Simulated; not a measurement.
# As6IPd, a composed functional +U: a self-consistent calculation at fixed positions

Program: an electronic-structure code (development build), plane waves with its own PAW datasets. The cell is a known structure type with other elements put in, at an estimated volume. It was generated, and needn't be a real material.

## Input

Lengths are in Å, energies in eV and positions fractional. Keys for the starting density, mixing and convergence are left out.

```yaml
crystal:
  lattice:
    - [6.136378, 0.0, 0.0]
    - [-3.068189, 5.314261, 0.0]
    - [-3.068189, 1.77142, 5.79413]
  atoms:
    - { symbol: As, position: [0.25, 0.083, 0.751] }
    - { symbol: As, position: [0.917, 0.416, 0.751] }
    - { symbol: As, position: [0.584, 0.75, 0.751] }
    - { symbol: As, position: [0.75, 0.917, 0.249] }
    - { symbol: As, position: [0.083, 0.584, 0.249] }
    - { symbol: As, position: [0.416, 0.25, 0.249] }
    - { symbol: I, position: [0.5, 0.5, 0.5] }
    - { symbol: Pd, position: [0.0, 0.0, 0.0] }
kpoints:
  mp_grid: { grid: [4, 4, 3], shift: [0.0, 0.0, 0.0] }
magnetization:
  spin_polarized: false
scf:
  occupations: { method: fermi_dirac }
  lower_state_search: "off"
hamiltonian:
  pseudopotentials: { kind: paw }
  xc:
    exchange: { pbe: { weight: 1.0, kappa: 0.724, mu: 0.2424 } }
    correlation: { pbe: { weight: 1.0, beta: 0.073 } }
  hubbard:
    projectors: all-electron-ortho-atomic
    sites: [{ species: Pd, l: d, u_eff: 1.51 }]
basis:
  ecutwfc: 420
```

## Result

- Free energy: -43691.3410 eV per cell, -5461.4176 eV per atom (its zero depends on the PAW datasets)
- Energy extrapolated to zero smearing: -43691.2482 eV per cell
- Valence electrons: 125
- k-points at the start of the run: 26
- Spin: not polarised

Electrons near each atom are the smooth valence density's integral over a sphere (radii in Å: As 1.40, I 1.40, Pd 1.40). The spheres may overlap, only waves up to 11 Å⁻¹ are summed, and the values aren't ionic charges.

| Atom | Electrons |
|---|---|
| As 1 | 13.85 |
| As 2 | 13.85 |
| As 3 | 13.85 |
| As 4 | 13.85 |
| As 5 | 13.85 |
| As 6 | 13.85 |
| I 7 | 15.49 |
| Pd 8 | 17.59 |

Eigenvalues of the Hubbard occupation matrices (for one spin):

- Pd 8 4d: 0.84 0.84 0.96 0.96 0.96

Long-wave Fourier components of the smooth valence density, as its integral over the cell times exp(-iG·r), in electrons:

| h k l | d, Å | Re | Im |
|---|---|---|---|
| 0 0 1 | 5.794 | 2.00 | 0.00 |
| 0 1 0 | 5.082 | 1.71 | 0.00 |
| 1 0 0 | 5.082 | 1.72 | 0.00 |
| 1 -1 -1 | 5.082 | 1.71 | 0.00 |
| 0 1 1 | 4.534 | 27.6 | 0.00 |
| 1 0 -1 | 4.534 | 27.6 | 0.00 |
| 1 -1 0 | 4.534 | 27.6 | 0.00 |
| 0 1 -1 | 3.364 | 23.5 | 0.00 |
| 1 0 1 | 3.364 | 23.5 | 0.00 |
| 1 -1 -2 | 3.364 | 23.5 | 0.00 |
| 1 1 0 | 3.068 | -8.30 | 0.00 |
| 1 -2 -1 | 3.068 | -8.30 | 0.00 |
| 2 -1 -1 | 3.068 | -8.30 | 0.00 |
| 0 1 2 | 2.909 | 1.59 | 0.00 |

This state isn't known to be the ground state.
